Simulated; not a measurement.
# Na3F3O3Mo, PBE: a self-consistent calculation at fixed positions

Program: an electronic-structure code (development build), plane waves with its own PAW datasets. The cell is disordered. It was generated, and needn't be a real material.

## Input

Lengths are in Å, energies in eV and positions fractional. Keys for the starting density, mixing and convergence are left out.

```yaml
crystal:
  lattice:
    - [6.344802, -0.785928, 0.545498]
    - [0.634027, 4.82039, 0.281085]
    - [0.800805, 0.823303, 4.718847]
  atoms:
    - { symbol: Na, position: [0.9465, 0.094765, 0.471276] }
    - { symbol: F, position: [0.128965, 0.976795, 0.990046] }
    - { symbol: F, position: [0.550761, 0.20085, 0.806667] }
    - { symbol: F, position: [0.144195, 0.447635, 0.015193] }
    - { symbol: O, position: [0.303319, 0.853614, 0.218103] }
    - { symbol: O, position: [0.1606, 0.762256, 0.744254] }
    - { symbol: O, position: [0.946094, 0.550649, 0.705624] }
    - { symbol: Mo, position: [0.828704, 0.671397, 0.161516] }
    - { symbol: Na, position: [0.538182, 0.705511, 0.742254] }
    - { symbol: Na, position: [0.41167, 0.319532, 0.374759] }
kpoints:
  mp_grid: { grid: [3, 4, 4], shift: [0.5, 0.0, 0.0] }
magnetization:
  spin_polarized: false
scf:
  occupations: { method: fermi_dirac }
  lower_state_search: "off"
hamiltonian:
  pseudopotentials: { kind: paw }
  xc: pbe
basis:
  ecutwfc: 420
```

## Result

- Free energy: -13526.5524 eV per cell, -1352.6552 eV per atom (its zero depends on the PAW datasets)
- Energy extrapolated to zero smearing: -13526.3763 eV per cell
- Valence electrons: 80
- k-points at the start of the run: 26
- Spin: not polarised

Electrons near each atom are the smooth valence density's integral over a sphere (radii in Å: Na 1.40, F 0.96, O 0.95, Mo 1.40). The spheres may overlap, only waves up to 11 Å⁻¹ are summed, and the values aren't ionic charges.

| Atom | Electrons |
|---|---|
| Na 1 | 8.30 |
| F 2 | 6.60 |
| F 3 | 6.62 |
| F 4 | 6.63 |
| O 5 | 5.31 |
| O 6 | 5.34 |
| O 7 | 5.36 |
| Mo 8 | 12.14 |
| Na 9 | 8.33 |
| Na 10 | 8.23 |

Long-wave Fourier components of the smooth valence density, as its integral over the cell times exp(-iG·r), in electrons:

| h k l | d, Å | Re | Im |
|---|---|---|---|
| 1 0 0 | 6.246 | 7.12 | -5.35 |
| 0 1 0 | 4.716 | -3.28 | 9.22 |
| 0 0 1 | 4.583 | 6.46 | 2.86 |
| 1 0 1 | 4.179 | 3.46 | -9.64 |
| 1 -1 0 | 3.849 | 4.34 | -11.3 |
| 0 1 1 | 3.792 | -5.71 | 7.92 |
| 1 1 0 | 3.684 | -0.98 | 1.74 |
| 1 1 1 | 3.487 | -8.79 | 2.91 |
| 1 0 -1 | 3.348 | 5.43 | -0.56 |
| 2 0 0 | 3.123 | 10.9 | 1.44 |
| 1 -1 -1 | 3.042 | -1.19 | 3.78 |
| 0 1 -1 | 2.941 | 0.17 | 9.82 |
| 2 0 1 | 2.909 | 8.89 | -1.10 |
| 1 -1 1 | 2.861 | -9.06 | -16.0 |

This state isn't known to be the ground state.
